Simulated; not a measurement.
# Ce2Ge2K2N8, PBE: a self-consistent calculation at fixed positions

Program: an electronic-structure code (development build), plane waves with its own PAW datasets. The cell is a known structure type with other elements put in, then strained and with its atoms displaced. It was generated, and needn't be a real material.

## Input

Lengths are in Å, energies in eV and positions fractional. Keys for the starting density, mixing and convergence are left out.

```yaml
crystal:
  lattice:
    - [5.714879, 0.064037, 0.008151]
    - [0.065404, 5.824793, 0.066475]
    - [-2.298433, 0.056023, 7.198011]
  atoms:
    - { symbol: Ce, position: [0.259357, 0.940401, 0.96064] }
    - { symbol: Ce, position: [0.723794, 0.425055, 0.062359] }
    - { symbol: Ge, position: [0.709276, 0.001452, 0.8291] }
    - { symbol: Ge, position: [0.274908, 0.53888, 0.181554] }
    - { symbol: K, position: [0.215368, 0.01114, 0.40874] }
    - { symbol: K, position: [0.790154, 0.451533, 0.567555] }
    - { symbol: "N", position: [0.428714, 0.215215, 0.740172] }
    - { symbol: "N", position: [0.510188, 0.700512, 0.202227] }
    - { symbol: "N", position: [0.455099, 0.233116, 0.15229] }
    - { symbol: "N", position: [0.554617, 0.72931, 0.802137] }
    - { symbol: "N", position: [0.907464, 0.994989, 0.678008] }
    - { symbol: "N", position: [0.064675, 0.490749, 0.339399] }
    - { symbol: "N", position: [0.079242, 0.537304, 0.940442] }
    - { symbol: "N", position: [0.899173, 0.104439, 0.048216] }
kpoints:
  mp_grid: { grid: [4, 3, 3], shift: [0.5, 0.5, 0.5] }
magnetization:
  spin_polarized: false
scf:
  occupations: { method: fermi_dirac }
  lower_state_search: "off"
hamiltonian:
  pseudopotentials: { kind: paw }
  xc: pbe
basis:
  ecutwfc: 420
```

## Result

- Free energy: -27882.7401 eV per cell, -1991.6243 eV per atom (its zero depends on the PAW datasets)
- Energy extrapolated to zero smearing: -27882.4502 eV per cell
- Valence electrons: 110
- k-points at the start of the run: 18
- Spin: not polarised

Electrons near each atom are the smooth valence density's integral over a sphere (radii in Å: Ce 1.40, Ge 1.40, K 1.40, N 1.02). The spheres may overlap, only waves up to 11 Å⁻¹ are summed, and the values aren't ionic charges.

| Atom | Electrons |
|---|---|
| Ce 1 | 9.42 |
| Ce 2 | 9.65 |
| Ge 3 | 14.46 |
| Ge 4 | 14.60 |
| K 5 | 7.85 |
| K 6 | 7.85 |
| N 7 | 4.51 |
| N 8 | 5.03 |
| N 9 | 4.73 |
| N 10 | 4.66 |
| N 11 | 4.64 |
| N 12 | 4.58 |
| N 13 | 4.67 |
| N 14 | 4.92 |

Long-wave Fourier components of the smooth valence density, as its integral over the cell times exp(-iG·r), in electrons:

| h k l | d, Å | Re | Im |
|---|---|---|---|
| 0 0 1 | 7.200 | 26.0 | -1.39 |
| 0 1 0 | 5.823 | -0.35 | -2.64 |
| 1 0 0 | 5.445 | -5.10 | -0.56 |
| 1 0 -1 | 5.160 | 16.0 | 0.71 |
| 0 1 1 | 4.579 | 1.35 | 26.1 |
| 0 1 -1 | 4.478 | 0.73 | -22.6 |
| 1 1 0 | 4.034 | 5.53 | 1.80 |
| 1 -1 0 | 3.922 | -7.99 | 6.43 |
| 1 1 -1 | 3.882 | 9.54 | 15.7 |
| 1 -1 -1 | 3.842 | -5.44 | 9.54 |
| 1 0 1 | 3.821 | -29.8 | -0.35 |
| 0 0 2 | 3.600 | -6.29 | -2.85 |
| 1 0 -2 | 3.536 | 11.6 | -2.49 |
| 1 1 1 | 3.243 | 1.72 | 3.43 |

This state isn't known to be the ground state.
